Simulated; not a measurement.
# CuSe, PBE: a self-consistent calculation at fixed positions

Program: an electronic-structure code (development build), plane waves with its own PAW datasets. The system is an isolated atom, molecule or cluster in a periodic box.

## Input

Lengths are in Å, energies in eV and positions fractional. Keys for the starting density, mixing and convergence are left out.

```yaml
crystal:
  lattice:
    - [9.477757, 0.0, 0.0]
    - [0.0, 7.328694, 0.0]
    - [0.0, 0.0, 6.875144]
  atoms:
    - { symbol: Cu, position: [0.670058, 0.387891, 0.81134] }
    - { symbol: Se, position: [0.544241, 0.653924, 0.677786] }
kpoints:
  mp_grid: { grid: [1, 1, 1], shift: [0.0, 0.0, 0.0] }
magnetization:
  spin_polarized: false
scf:
  occupations: { method: fermi_dirac }
  lower_state_search: "off"
hamiltonian:
  pseudopotentials: { kind: paw }
  xc: pbe
basis:
  ecutwfc: 420
```

## Result

- Free energy: -12090.6587 eV per cell, -6045.3293 eV per atom (its zero depends on the PAW datasets)
- Energy extrapolated to zero smearing: -12090.5461 eV per cell
- Valence electrons: 35
- k-points at the start of the run: 1
- Spin: not polarised

Electrons near each atom are the smooth valence density's integral over a sphere (radii in Å: Cu 1.40, Se 1.40). The spheres may overlap, only waves up to 11 Å⁻¹ are summed, and the values aren't ionic charges.

| Atom | Electrons |
|---|---|
| Cu 1 | 17.98 |
| Se 2 | 14.66 |

Long-wave Fourier components of the smooth valence density, as its integral over the cell times exp(-iG·r), in electrons:

| h k l | d, Å | Re | Im |
|---|---|---|---|
| 1 0 0 | 9.478 | -23.7 | 20.2 |
| 0 1 0 | 7.329 | -22.3 | 0.85 |
| 0 0 1 | 6.875 | 0.13 | 29.7 |
| 1 1 0 | 5.798 | 20.7 | -19.7 |
| 1 -1 0 | 5.798 | 7.80 | -8.02 |
| 1 0 1 | 5.565 | -14.7 | -16.1 |
| 1 0 -1 | 5.565 | 20.3 | 23.8 |
| 0 1 1 | 5.014 | -1.47 | -28.0 |
| 0 1 -1 | 5.014 | -1.36 | 10.1 |
| 2 0 0 | 4.739 | 2.49 | -21.3 |
| 1 1 1 | 4.432 | 20.6 | 21.3 |
| 1 1 -1 | 4.432 | -12.8 | -14.9 |
| 1 -1 1 | 4.432 | 1.91 | -3.45 |
| 1 -1 -1 | 4.432 | -13.2 | -15.9 |

This state isn't known to be the ground state.
